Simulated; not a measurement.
# Pt, a composed functional: a self-consistent calculation at fixed positions

Program: an electronic-structure code (development build), plane waves with its own PAW datasets. The cell is a known structure type with other elements put in, at an estimated volume. It was generated, and needn't be a real material.

## Input

Lengths are in Å, energies in eV and positions fractional. Keys for the starting density, mixing and convergence are left out.

```yaml
crystal:
  lattice:
    - [0.0, 1.955634, 1.955634]
    - [1.955634, 0.0, 1.955634]
    - [1.955634, 1.955634, 0.0]
  atoms:
    - { symbol: Pt, position: [0.0, 0.0, 0.0] }
kpoints:
  mp_grid: { grid: [8, 8, 8], shift: [0.0, 0.0, 0.0] }
magnetization:
  spin_polarized: false
scf:
  occupations: { method: tetrahedron }
  lower_state_search: "off"
hamiltonian:
  pseudopotentials: { kind: paw }
  xc: { exchange: { rpw86: 0.45, b88: 0.55 }, correlation: lyp }
basis:
  ecutwfc: 420
```

## Result

- Free energy: -12565.9116 eV per cell, -12565.9116 eV per atom (its zero depends on the PAW datasets)
- Valence electrons: 18
- k-points at the start of the run: 29
- Spin: not polarised

Electrons near each atom are the smooth valence density's integral over a sphere (radii in Å: Pt 1.40). The spheres may overlap, only waves up to 11 Å⁻¹ are summed, and the values aren't ionic charges.

| Atom | Electrons |
|---|---|
| Pt 1 | 17.14 |

Long-wave Fourier components of the smooth valence density, as its integral over the cell times exp(-iG·r), in electrons:

| h k l | d, Å | Re | Im |
|---|---|---|---|
| 0 1 0 | 2.258 | 7.75 | 0.00 |
| 1 0 0 | 2.258 | 7.75 | 0.00 |
| 0 0 1 | 2.258 | 7.75 | 0.00 |
| 1 1 1 | 2.258 | 7.75 | 0.00 |
| 1 1 0 | 1.956 | 6.13 | 0.00 |
| 0 1 1 | 1.956 | 6.13 | 0.00 |
| 1 0 1 | 1.956 | 6.13 | 0.00 |
| 0 1 -1 | 1.383 | 2.59 | 0.00 |
| 1 0 -1 | 1.383 | 2.59 | 0.00 |
| 1 -1 0 | 1.383 | 2.59 | 0.00 |
| 1 2 1 | 1.383 | 2.59 | 0.00 |
| 2 1 1 | 1.383 | 2.59 | 0.00 |
| 1 1 2 | 1.383 | 2.59 | 0.00 |
| 0 2 1 | 1.179 | 1.36 | 0.00 |

This state isn't known to be the ground state.
